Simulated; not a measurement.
# Ge2ThRu2, a composed functional: a self-consistent calculation at fixed positions

Program: an electronic-structure code (development build), plane waves with its own PAW datasets. The cell is strained, with displaced atoms. It was generated, and needn't be a real material.

## Input

Lengths are in Å, energies in eV and positions fractional. Keys for the starting density, mixing and convergence are left out.

```yaml
crystal:
  lattice:
    - [0.008547, 4.321859, 0.011617]
    - [4.387954, 0.008547, 0.014763]
    - [2.18104, 2.15166, -4.993782]
  atoms:
    - { symbol: Ge, position: [0.367839, 0.382243, 0.248149] }
    - { symbol: Ge, position: [0.602786, 0.644516, 0.762691] }
    - { symbol: Th, position: [0.994656, 0.017039, 0.981211] }
    - { symbol: Ru, position: [0.730854, 0.23541, 0.514996] }
    - { symbol: Ru, position: [0.257624, 0.75447, 0.497507] }
kpoints:
  mp_grid: { grid: [5, 5, 4], shift: [0.0, 0.0, 0.5] }
magnetization:
  spin_polarized: false
scf:
  occupations: { method: cold, width: 0.2331 }
  lower_state_search: "off"
hamiltonian:
  pseudopotentials: { kind: paw }
  xc:
    exchange: { pbe: { weight: 1.0, kappa: 0.677, mu: 0.1965 } }
    correlation: pbe
basis:
  ecutwfc: 420
```

## Result

- Free energy: -33470.6379 eV per cell, -6694.1276 eV per atom (its zero depends on the PAW datasets)
- Energy extrapolated to zero smearing: -33470.6418 eV per cell
- Valence electrons: 72
- k-points at the start of the run: 50
- Spin: not polarised

Electrons near each atom are the smooth valence density's integral over a sphere (radii in Å: Ge 1.40, Th 1.40, Ru 1.40). The spheres may overlap, only waves up to 11 Å⁻¹ are summed, and the values aren't ionic charges.

| Atom | Electrons |
|---|---|
| Ge 1 | 13.32 |
| Ge 2 | 13.39 |
| Th 3 | 8.47 |
| Ru 4 | 15.24 |
| Ru 5 | 15.22 |

Long-wave Fourier components of the smooth valence density, as the integral over the cell of the density times exp(-iG·r), in electrons:

| h k l | d, Å | Re | Im |
|---|---|---|---|
| 0 0 1 | 5.007 | -17.7 | 1.92 |
| 0 1 0 | 4.029 | -7.56 | 0.66 |
| 0 1 1 | 4.009 | -10.9 | 2.08 |
| 1 0 0 | 3.976 | -12.3 | -1.38 |
| 1 0 1 | 3.960 | -9.01 | 0.00 |
| 1 1 1 | 3.085 | 3.83 | -0.90 |
| 1 -1 0 | 3.073 | 3.35 | 3.93 |
| 0 1 -1 | 2.665 | 13.4 | -1.42 |
| 1 0 -1 | 2.649 | 16.5 | 1.37 |
| 0 1 2 | 2.648 | 12.7 | -1.24 |
| 1 1 0 | 2.637 | 19.6 | 0.95 |
| 1 0 2 | 2.635 | 15.1 | 1.02 |
| 1 -1 1 | 2.620 | 18.7 | -0.02 |
| 1 -1 -1 | 2.618 | 21.7 | 1.26 |

This state isn't known to be the ground state.
